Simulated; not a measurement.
# Ga9N8, r2SCAN: a self-consistent calculation at fixed positions

Program: an electronic-structure code (development build), plane waves with its own PAW datasets. The cell is a slab in vacuum. It was generated, and needn't be a real material.

## Input

Lengths are in Å, energies in eV and positions fractional. Keys for the starting density, mixing and convergence are left out.

```yaml
crystal:
  lattice:
    - [9.67176826, 0.0, 0.0]
    - [-4.83588413, 8.37599701, 0.0]
    - [0.0, 0.0, 12.0]
  atoms:
    - { symbol: Ga, position: [0.0, 0.0, 0.5], spin: 0.3333 }
    - { symbol: Ga, position: [0.0, 0.333333333, 0.5] }
    - { symbol: Ga, position: [0.0, 0.666666667, 0.5] }
    - { symbol: Ga, position: [0.333333333, 0.0, 0.5] }
    - { symbol: Ga, position: [0.333333333, 0.333333333, 0.5] }
    - { symbol: Ga, position: [0.333333333, 0.666666667, 0.5] }
    - { symbol: Ga, position: [0.666666667, 0.0, 0.5], spin: 0.3333 }
    - { symbol: Ga, position: [0.666666667, 0.333333333, 0.5] }
    - { symbol: Ga, position: [0.666666667, 0.666666667, 0.5], spin: 0.3333 }
    - { symbol: "N", position: [0.111111111, 0.222222222, 0.5] }
    - { symbol: "N", position: [0.111111111, 0.555555556, 0.5] }
    - { symbol: "N", position: [0.111111111, 0.888888889, 0.5] }
    - { symbol: "N", position: [0.444444444, 0.222222222, 0.5] }
    - { symbol: "N", position: [0.444444444, 0.555555556, 0.5] }
    - { symbol: "N", position: [0.444444444, 0.888888889, 0.5] }
    - { symbol: "N", position: [0.777777778, 0.222222222, 0.5] }
    - { symbol: "N", position: [0.777777778, 0.555555556, 0.5] }
kpoints:
  mp_grid: { grid: [2, 2, 1], shift: [0.0, 0.0, 0.0] }
magnetization:
  spin_polarized: true
scf:
  occupations: { method: gaussian, width: 0.0521 }
hamiltonian:
  pseudopotentials: { kind: paw }
  xc: r2scan
basis:
  ecutwfc: 500
total_charge: 2
```

## Result

- Free energy: -37185.8142 eV per cell, -2187.4008 eV per atom (its zero depends on the PAW datasets)
- Energy extrapolated to zero smearing: -37185.8024 eV per cell
- Valence electrons: 155
- k-points at the start of the run: 2
- Spin: collinear
- Total spin moment of the cell: about 1.0 μB

Electrons near each atom are the smooth valence density's integral over a sphere (radii in Å: Ga 1.40, N 1.02). The spheres may overlap, only waves up to 11 Å⁻¹ are summed, and the values aren't ionic charges. The spin moments are the program's own, from other spheres that don't overlap.

| Atom | Electrons | Spin moment, μB |
|---|---|---|
| Ga 1 | 12.34 | 0.00 |
| Ga 2 | 12.84 | 0.00 |
| Ga 3 | 12.84 | 0.00 |
| Ga 4 | 12.82 | 0.00 |
| Ga 5 | 12.82 | 0.00 |
| Ga 6 | 12.84 | 0.00 |
| Ga 7 | 12.34 | 0.00 |
| Ga 8 | 12.82 | 0.00 |
| Ga 9 | 12.34 | 0.00 |
| N 10 | 4.98 | 0.07 |
| N 11 | 4.97 | 0.19 |
| N 12 | 4.98 | 0.07 |
| N 13 | 4.98 | 0.17 |
| N 14 | 4.98 | 0.07 |
| N 15 | 4.98 | 0.07 |
| N 16 | 4.98 | 0.07 |
| N 17 | 4.98 | 0.07 |

Long-wave Fourier components of the smooth valence density, as its integral over the cell times exp(-iG·r), in electrons:

| h k l | d, Å | Re | Im |
|---|---|---|---|
| 0 0 1 | 12.000 | -151 | 0.00 |
| 0 1 0 | 8.376 | -3.74 | -3.14 |
| 1 0 0 | 8.376 | -0.85 | -4.80 |
| 1 -1 0 | 8.376 | -3.74 | -3.14 |
| 0 1 1 | 6.868 | 3.64 | 3.05 |
| 0 1 -1 | 6.868 | 3.64 | 3.05 |
| 1 0 1 | 6.868 | 0.82 | 4.68 |
| 1 0 -1 | 6.868 | 0.82 | 4.68 |
| 1 -1 1 | 6.868 | 3.64 | 3.05 |
| 1 -1 -1 | 6.868 | 3.64 | 3.05 |
| 0 0 2 | 6.000 | 141 | 0.00 |
| 0 1 2 | 4.878 | -3.35 | -2.81 |
| 0 1 -2 | 4.878 | -3.35 | -2.81 |
| 1 0 2 | 4.878 | -0.75 | -4.31 |

This state isn't known to be the ground state.
